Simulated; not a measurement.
# SbGa3N, a composed functional: a self-consistent calculation at fixed positions

Program: an electronic-structure code (development build), plane waves with its own PAW datasets. The cell is a known structure type with other elements put in, at an estimated volume. It was generated, and needn't be a real material.

## Input

Lengths are in Å, energies in eV and positions fractional. Keys for the starting density, mixing and convergence are left out.

```yaml
crystal:
  lattice:
    - [4.548505, 0.0, 0.0]
    - [0.0, 4.548505, 0.0]
    - [0.0, 0.0, 4.548505]
  atoms:
    - { symbol: Sb, position: [0.0, 0.0, 0.0] }
    - { symbol: Ga, position: [0.5, 0.5, 0.0] }
    - { symbol: Ga, position: [0.0, 0.5, 0.5] }
    - { symbol: Ga, position: [0.5, 0.0, 0.5] }
    - { symbol: "N", position: [0.5, 0.5, 0.5] }
kpoints:
  mp_grid: { grid: [4, 4, 4], shift: [0.0, 0.0, 0.0] }
magnetization:
  spin_polarized: false
scf:
  occupations: { method: tetrahedron }
  lower_state_search: "off"
hamiltonian:
  pseudopotentials: { kind: paw }
  xc: { exchange: pbe, correlation: pbe }
basis:
  ecutwfc: 420
```

## Result

- Free energy: -18215.8772 eV per cell, -3643.1754 eV per atom (its zero depends on the PAW datasets)
- Valence electrons: 59
- k-points at the start of the run: 10
- Spin: not polarised

Electrons near each atom are the smooth valence density's integral over a sphere (radii in Å: Sb 1.40, Ga 1.40, N 1.02). The spheres may overlap, only waves up to 11 Å⁻¹ are summed, and the values aren't ionic charges.

| Atom | Electrons |
|---|---|
| Sb 1 | 13.04 |
| Ga 2 | 11.80 |
| Ga 3 | 11.80 |
| Ga 4 | 11.80 |
| N 5 | 4.68 |

Long-wave Fourier components of the smooth valence density, as its integral over the cell times exp(-iG·r), in electrons:

| h k l | d, Å | Re | Im |
|---|---|---|---|
| 0 0 1 | 4.548 | -3.46 | 0.00 |
| 0 1 0 | 4.548 | -3.46 | 0.00 |
| 1 0 0 | 4.548 | -3.46 | 0.00 |
| 0 1 1 | 3.216 | 3.57 | 0.00 |
| 0 1 -1 | 3.216 | 3.57 | 0.00 |
| 1 0 1 | 3.216 | 3.57 | 0.00 |
| 1 0 -1 | 3.216 | 3.57 | 0.00 |
| 1 1 0 | 3.216 | 3.57 | 0.00 |
| 1 -1 0 | 3.216 | 3.57 | 0.00 |
| 1 1 1 | 2.626 | 29.9 | 0.00 |
| 1 1 -1 | 2.626 | 29.9 | 0.00 |
| 1 -1 1 | 2.626 | 29.9 | 0.00 |
| 1 -1 -1 | 2.626 | 29.9 | 0.00 |
| 0 0 2 | 2.274 | 32.1 | 0.00 |

This state isn't known to be the ground state.
